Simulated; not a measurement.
# Rb3In3Ca3, HSE06: a self-consistent calculation at fixed positions

Program: an electronic-structure code (development build), plane waves with its own PAW datasets. The cell is a known structure type with other elements put in, at an estimated volume. It was generated, and needn't be a real material.

## Input

Lengths are in Å, energies in eV and positions fractional. Keys for the starting density, mixing and convergence are left out.

```yaml
crystal:
  lattice:
    - [8.388029, 0.0, 0.0]
    - [-4.194014, 7.264248, 0.0]
    - [0.0, 0.0, 4.684139]
  atoms:
    - { symbol: Rb, position: [0.0, 0.0, 0.5] }
    - { symbol: In, position: [0.245, 0.0, 0.0] }
    - { symbol: In, position: [0.755, 0.755, 0.0] }
    - { symbol: In, position: [0.0, 0.245, 0.0] }
    - { symbol: Rb, position: [0.3333, 0.6667, 0.0] }
    - { symbol: Rb, position: [0.6667, 0.3333, 0.0] }
    - { symbol: Ca, position: [0.585, 0.0, 0.5] }
    - { symbol: Ca, position: [0.415, 0.415, 0.5] }
    - { symbol: Ca, position: [0.0, 0.585, 0.5] }
kpoints:
  mp_grid: { grid: [2, 2, 2], shift: [0, 0, 0] }
magnetization:
  spin_polarized: false
scf:
  occupations: { method: fermi_dirac }
hamiltonian:
  pseudopotentials: { kind: paw }
  xc: hse06
basis:
  ecutwfc: 420
```

## Result

The hybrid ran on the mesh above. Its free energy and density were then corrected to a 3×3×4 mesh, by adding the change that a PBE run showed between the two meshes.

- Free energy: -32063.2462 eV per cell, -3562.5829 eV per atom (its zero depends on the PAW datasets)
- Valence electrons: 96
- k-points at the start of the run: 6
- Spin: not polarised

Electrons near each atom are the smooth valence density's integral over a sphere (radii in Å: Rb 1.40, In 1.40, Ca 1.40). The spheres may overlap, only waves up to 11 Å⁻¹ are summed, and the values aren't ionic charges.

| Atom | Electrons |
|---|---|
| Rb 1 | 7.63 |
| In 2 | 11.44 |
| In 3 | 11.44 |
| In 4 | 11.44 |
| Rb 5 | 7.59 |
| Rb 6 | 7.59 |
| Ca 7 | 8.32 |
| Ca 8 | 8.32 |
| Ca 9 | 8.32 |

Long-wave Fourier components of the smooth valence density, as its integral over the cell times exp(-iG·r), in electrons:

| h k l | d, Å | Re | Im |
|---|---|---|---|
| 1 0 0 | 7.264 | 6.17 | 0.00 |
| 0 1 0 | 7.264 | 6.17 | 0.00 |
| 1 -1 0 | 7.264 | 6.17 | 0.00 |
| 0 0 1 | 4.684 | 14.5 | 0.00 |
| 1 1 0 | 4.194 | -0.41 | -5.60 |
| 2 -1 0 | 4.194 | -0.41 | 5.60 |
| 1 -2 0 | 4.194 | -0.41 | -5.60 |
| 0 1 1 | 3.937 | 3.82 | 0.00 |
| 0 1 -1 | 3.937 | 3.82 | 0.00 |
| 1 0 1 | 3.937 | 3.82 | 0.00 |
| 1 0 -1 | 3.937 | 3.82 | 0.00 |
| 1 -1 1 | 3.937 | 3.81 | 0.00 |
| 1 -1 -1 | 3.937 | 3.81 | 0.00 |
| 2 0 0 | 3.632 | 3.69 | 0.00 |

This state isn't known to be the ground state.
